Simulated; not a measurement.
# Cs2Br6Zn2, LDA: a self-consistent calculation at fixed positions

Program: an electronic-structure code (development build), plane waves with its own PAW datasets. The cell is a known structure type with other elements put in, at an estimated volume, with no exact symmetry. It was generated, and needn't be a real material.

## Input

Lengths are in Å, energies in eV and positions fractional. Keys for the starting density, mixing and convergence are left out.

```yaml
crystal:
  lattice:
    - [7.44210199, 0.14876515, 0.04818409]
    - [-3.59221664, 6.63856082, 0.01017073]
    - [0.04122715, 0.03385112, 6.51890853]
  atoms:
    - { symbol: Cs, position: [0.658573, 0.341934, 0.216205] }
    - { symbol: Cs, position: [0.366133, 0.686958, 0.751446] }
    - { symbol: Br, position: [0.158743, 0.831288, 0.242828] }
    - { symbol: Br, position: [0.307393, 0.144999, 0.765237] }
    - { symbol: Br, position: [0.184425, 0.356002, 0.28192] }
    - { symbol: Br, position: [0.885046, 0.145434, 0.724472] }
    - { symbol: Br, position: [0.642491, 0.813762, 0.27882] }
    - { symbol: Br, position: [0.832625, 0.646045, 0.753885] }
    - { symbol: Zn, position: [0.958567, 0.998734, 0.003759] }
    - { symbol: Zn, position: [0.00123, 0.983551, 0.52741] }
kpoints:
  mp_grid: { grid: [3, 3, 3], shift: [0.5, 0.5, 0.0] }
magnetization:
  spin_polarized: false
scf:
  occupations: { method: fermi_dirac }
  lower_state_search: "off"
hamiltonian:
  pseudopotentials: { kind: paw }
  xc: lda
basis:
  ecutwfc: 420
```

## Result

- Free energy: -33676.2180 eV per cell, -3367.6218 eV per atom (its zero depends on the PAW datasets)
- Energy extrapolated to zero smearing: -33676.2180 eV per cell
- Valence electrons: 84
- k-points at the start of the run: 14
- Spin: not polarised

Electrons near each atom are the smooth valence density's integral over a sphere (radii in Å: Cs 1.40, Br 1.40, Zn 1.40). The spheres may overlap, only waves up to 11 Å⁻¹ are summed, and the values aren't ionic charges.

| Atom | Electrons |
|---|---|
| Cs 1 | 6.66 |
| Cs 2 | 6.67 |
| Br 3 | 6.00 |
| Br 4 | 6.08 |
| Br 5 | 6.01 |
| Br 6 | 6.25 |
| Br 7 | 6.01 |
| Br 8 | 6.04 |
| Zn 9 | 11.00 |
| Zn 10 | 11.24 |

Long-wave Fourier components of the smooth valence density, as its integral over the cell times exp(-iG·r), in electrons:

| h k l | d, Å | Re | Im |
|---|---|---|---|
| 0 1 0 | 6.709 | 20.4 | 3.15 |
| 1 0 0 | 6.615 | 20.1 | 0.97 |
| 0 0 1 | 6.518 | -0.55 | 1.77 |
| 1 -1 0 | 6.400 | 23.3 | 1.91 |
| 0 1 1 | 4.698 | -1.40 | 2.61 |
| 1 0 1 | 4.681 | -0.29 | 6.20 |
| 0 1 -1 | 4.652 | 0.69 | -5.30 |
| 1 0 -1 | 4.606 | -2.21 | -0.70 |
| 1 -1 1 | 4.580 | -2.60 | 2.65 |
| 1 -1 -1 | 4.553 | 0.13 | -3.65 |
| 1 1 0 | 3.901 | 19.0 | -0.47 |
| 1 -2 0 | 3.768 | 19.4 | 2.82 |
| 2 -1 0 | 3.719 | 18.8 | 3.08 |
| 1 1 1 | 3.370 | 4.53 | 2.47 |

This state isn't known to be the ground state.
